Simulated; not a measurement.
# S4CrIn2, a composed functional: a self-consistent calculation at fixed positions

Program: an electronic-structure code (development build), plane waves with its own PAW datasets. The cell is a known structure type with other elements put in, at an estimated volume. It was generated, and needn't be a real material.

## Input

Lengths are in Å, energies in eV and positions fractional. Keys for the starting density, mixing and convergence are left out.

```yaml
crystal:
  lattice:
    - [3.85442125, 0.0, 0.0]
    - [-1.92721113, 3.33802885, 0.0]
    - [-1.92721113, 1.11267662, 12.3675165]
  atoms:
    - { symbol: S, position: [0.459, 0.541, 0.377] }
    - { symbol: S, position: [0.294, 0.706, 0.882] }
    - { symbol: S, position: [0.872, 0.128, 0.616] }
    - { symbol: S, position: [0.04, 0.96, 0.12] }
    - { symbol: Cr, position: [0.396, 0.604, 0.188] }
    - { symbol: In, position: [0.166, 0.834, 0.498] }
    - { symbol: In, position: [0.937, 0.063, 0.811] }
kpoints:
  mp_grid: { grid: [5, 5, 2], shift: [0.5, 0.5, 0.5] }
magnetization:
  spin_polarized: false
scf:
  occupations: { method: fermi_dirac }
  lower_state_search: "off"
hamiltonian:
  pseudopotentials: { kind: paw }
  xc: { exchange: { rpw86: 0.22, b88: 0.78 }, correlation: lyp }
basis:
  ecutwfc: 420
```

## Result

- Free energy: -18266.9162 eV per cell, -2609.5595 eV per atom (its zero depends on the PAW datasets)
- Energy extrapolated to zero smearing: -18266.8117 eV per cell
- Valence electrons: 64
- k-points at the start of the run: 15
- Spin: not polarised

Electrons near each atom are the smooth valence density's integral over a sphere (radii in Å: S 1.32, Cr 1.40, In 1.40). The spheres may overlap, only waves up to 11 Å⁻¹ are summed, and the values aren't ionic charges.

| Atom | Electrons |
|---|---|
| S 1 | 5.36 |
| S 2 | 5.50 |
| S 3 | 5.42 |
| S 4 | 5.37 |
| Cr 5 | 13.24 |
| In 6 | 11.42 |
| In 7 | 11.72 |

Long-wave Fourier components of the smooth valence density, as its integral over the cell times exp(-iG·r), in electrons:

| h k l | d, Å | Re | Im |
|---|---|---|---|
| 0 0 1 | 12.367 | -2.62 | -1.48 |
| 0 0 2 | 6.184 | -4.33 | -0.87 |
| 0 0 3 | 4.122 | -27.9 | 0.52 |
| 0 1 0 | 3.325 | 5.12 | 12.3 |
| 1 -1 -1 | 3.325 | 5.12 | 12.3 |
| 1 0 0 | 3.325 | 5.12 | -12.3 |
| 1 -1 0 | 3.285 | 6.85 | 12.9 |
| 0 1 1 | 3.285 | 6.86 | 12.9 |
| 1 0 -1 | 3.285 | 6.86 | -12.9 |
| 0 1 -1 | 3.141 | -11.0 | -16.6 |
| 1 -1 -2 | 3.141 | -10.9 | -16.6 |
| 1 0 1 | 3.141 | -11.0 | 16.6 |
| 0 0 4 | 3.092 | -2.93 | 1.82 |
| 1 -1 1 | 3.044 | 5.55 | 7.01 |

This state isn't known to be the ground state.
